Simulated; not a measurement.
# Hg5Sr, a composed functional: a self-consistent calculation at fixed positions

Program: an electronic-structure code (development build), plane waves with its own PAW datasets. The cell is a known structure type with other elements put in, then strained and with its atoms displaced. It was generated, and needn't be a real material.

## Input

Lengths are in Å, energies in eV and positions fractional. Keys for the starting density, mixing and convergence are left out.

```yaml
crystal:
  lattice:
    - [6.284236, -0.004007, 4.5e-05]
    - [-3.145588, 5.442629, -0.001066]
    - [3.5e-05, -0.000929, 4.845532]
  atoms:
    - { symbol: Hg, position: [0.308122, 0.680754, 0.037481] }
    - { symbol: Hg, position: [0.664678, 0.310056, 0.993653] }
    - { symbol: Sr, position: [0.995083, 0.952723, 0.011563] }
    - { symbol: Hg, position: [0.52316, 0.017495, 0.501975] }
    - { symbol: Hg, position: [0.521175, 0.510461, 0.519922] }
    - { symbol: Hg, position: [0.990825, 0.496232, 0.461936] }
kpoints:
  mp_grid: { grid: [4, 4, 4], shift: [0.5, 0.5, 0.0] }
magnetization:
  spin_polarized: false
scf:
  occupations: { method: gaussian, width: 0.0189 }
  lower_state_search: "off"
hamiltonian:
  pseudopotentials: { kind: paw }
  xc:
    exchange: { pbe: { weight: 1.0, kappa: 1.018, mu: 0.1618 } }
    correlation: pbesol
basis:
  ecutwfc: 420
```

## Result

- Free energy: -72204.7069 eV per cell, -12034.1178 eV per atom (its zero depends on the PAW datasets)
- Energy extrapolated to zero smearing: -72204.7068 eV per cell
- Valence electrons: 110
- k-points at the start of the run: 32
- Spin: not polarised

Electrons near each atom are the smooth valence density's integral over a sphere (radii in Å: Hg 1.40, Sr 1.40). The spheres may overlap, only waves up to 11 Å⁻¹ are summed, and the values aren't ionic charges.

| Atom | Electrons |
|---|---|
| Hg 1 | 18.62 |
| Hg 2 | 18.62 |
| Sr 3 | 7.93 |
| Hg 4 | 18.59 |
| Hg 5 | 18.55 |
| Hg 6 | 18.62 |

Long-wave Fourier components of the smooth valence density, as its integral over the cell times exp(-iG·r), in electrons:

| h k l | d, Å | Re | Im |
|---|---|---|---|
| 1 -1 0 | 5.445 | -32.5 | -4.35 |
| 0 1 0 | 5.441 | -23.7 | 0.67 |
| 1 0 0 | 5.439 | -24.4 | 4.69 |
| 0 0 1 | 4.846 | -9.45 | -5.31 |
| 1 -1 1 | 3.620 | 3.62 | 4.65 |
| 1 -1 -1 | 3.619 | -1.82 | -8.48 |
| 0 1 -1 | 3.619 | 4.48 | -0.67 |
| 1 0 -1 | 3.618 | 11.2 | -0.47 |
| 0 1 1 | 3.618 | 11.5 | 4.50 |
| 1 0 1 | 3.618 | 3.93 | -10.1 |
| 1 -2 0 | 3.143 | 15.8 | -2.68 |
| 2 -1 0 | 3.142 | 16.5 | 1.52 |
| 1 1 0 | 3.140 | 17.5 | 4.19 |
| 2 -2 0 | 2.722 | 34.4 | -3.99 |

This state isn't known to be the ground state.
